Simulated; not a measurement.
# BNiF6, r2SCAN: a self-consistent calculation at fixed positions

Program: an electronic-structure code (development build), plane waves with its own PAW datasets. The cell is a known structure type with other elements put in, then strained and with its atoms displaced. It was generated, and needn't be a real material.

## Input

Lengths are in Å, energies in eV and positions fractional. Keys for the starting density, mixing and convergence are left out.

```yaml
crystal:
  lattice:
    - [2.410143, 4.165858, -0.022788]
    - [-2.410102, 4.165834, 0.021113]
    - [-2.449511, 1.387733, 4.339689]
  atoms:
    - { symbol: B, position: [0.493788, 0.009931, 0.483572] }
    - { symbol: Ni, position: [0.013717, 0.990237, 0.984951] }
    - { symbol: F, position: [0.240731, 0.099077, 0.784652] }
    - { symbol: F, position: [0.643022, 0.470427, 0.777101] }
    - { symbol: F, position: [0.888643, 0.864, 0.758529] }
    - { symbol: F, position: [0.762298, 0.876099, 0.239689] }
    - { symbol: F, position: [0.366217, 0.520348, 0.247597] }
    - { symbol: F, position: [0.143358, 0.103538, 0.249139] }
kpoints:
  mp_grid: { grid: [5, 5, 4], shift: [0.0, 0.5, 0.0] }
magnetization:
  spin_polarized: true
scf:
  occupations: { method: fermi_dirac }
hamiltonian:
  pseudopotentials: { kind: paw }
  xc: r2scan
basis:
  ecutwfc: 500
```

## Result

- Free energy: -10854.7895 eV per cell, -1356.8487 eV per atom (its zero depends on the PAW datasets)
- Energy extrapolated to zero smearing: -10854.7776 eV per cell
- Valence electrons: 63
- k-points at the start of the run: 51
- Spin: collinear
- Total spin moment of the cell: about 1.0 μB

Electrons near each atom are the smooth valence density's integral over a sphere (radii in Å: B 1.15, Ni 1.38, F 0.96). The spheres may overlap, only waves up to 11 Å⁻¹ are summed, and the values aren't ionic charges. The spin moments are the program's own, from other spheres that don't overlap.

| Atom | Electrons | Spin moment, μB |
|---|---|---|
| B 1 | 1.93 | 0.05 |
| Ni 2 | 20.01 | 0.76 |
| F 3 | 6.81 | -0.01 |
| F 4 | 6.70 | 0.01 |
| F 5 | 6.72 | 0.04 |
| F 6 | 6.68 | -0.01 |
| F 7 | 6.73 | 0.01 |
| F 8 | 6.69 | 0.03 |

Long-wave Fourier components of the smooth valence density, as its integral over the cell times exp(-iG·r), in electrons:

| h k l | d, Å | Re | Im |
|---|---|---|---|
| 0 0 1 | 4.317 | 16.8 | 1.03 |
| 0 1 1 | 3.989 | 15.0 | 1.54 |
| 1 1 0 | 3.966 | 15.6 | -0.82 |
| 1 0 0 | 3.953 | 14.7 | -1.91 |
| 1 0 -1 | 3.533 | 20.4 | -3.66 |
| 1 1 1 | 3.503 | 20.2 | 0.65 |
| 0 1 0 | 3.483 | 20.9 | 2.03 |
| 0 1 2 | 2.578 | 9.20 | 1.95 |
| 1 1 -1 | 2.557 | 8.23 | -3.03 |
| 1 0 1 | 2.538 | 7.63 | 1.10 |
| 1 -1 -1 | 2.410 | -0.61 | -3.11 |
| 2 1 0 | 2.406 | -2.20 | -1.11 |
| 1 2 1 | 2.406 | 0.32 | 1.34 |
| 1 0 -2 | 2.217 | 8.44 | -2.28 |

This state isn't known to be the ground state.
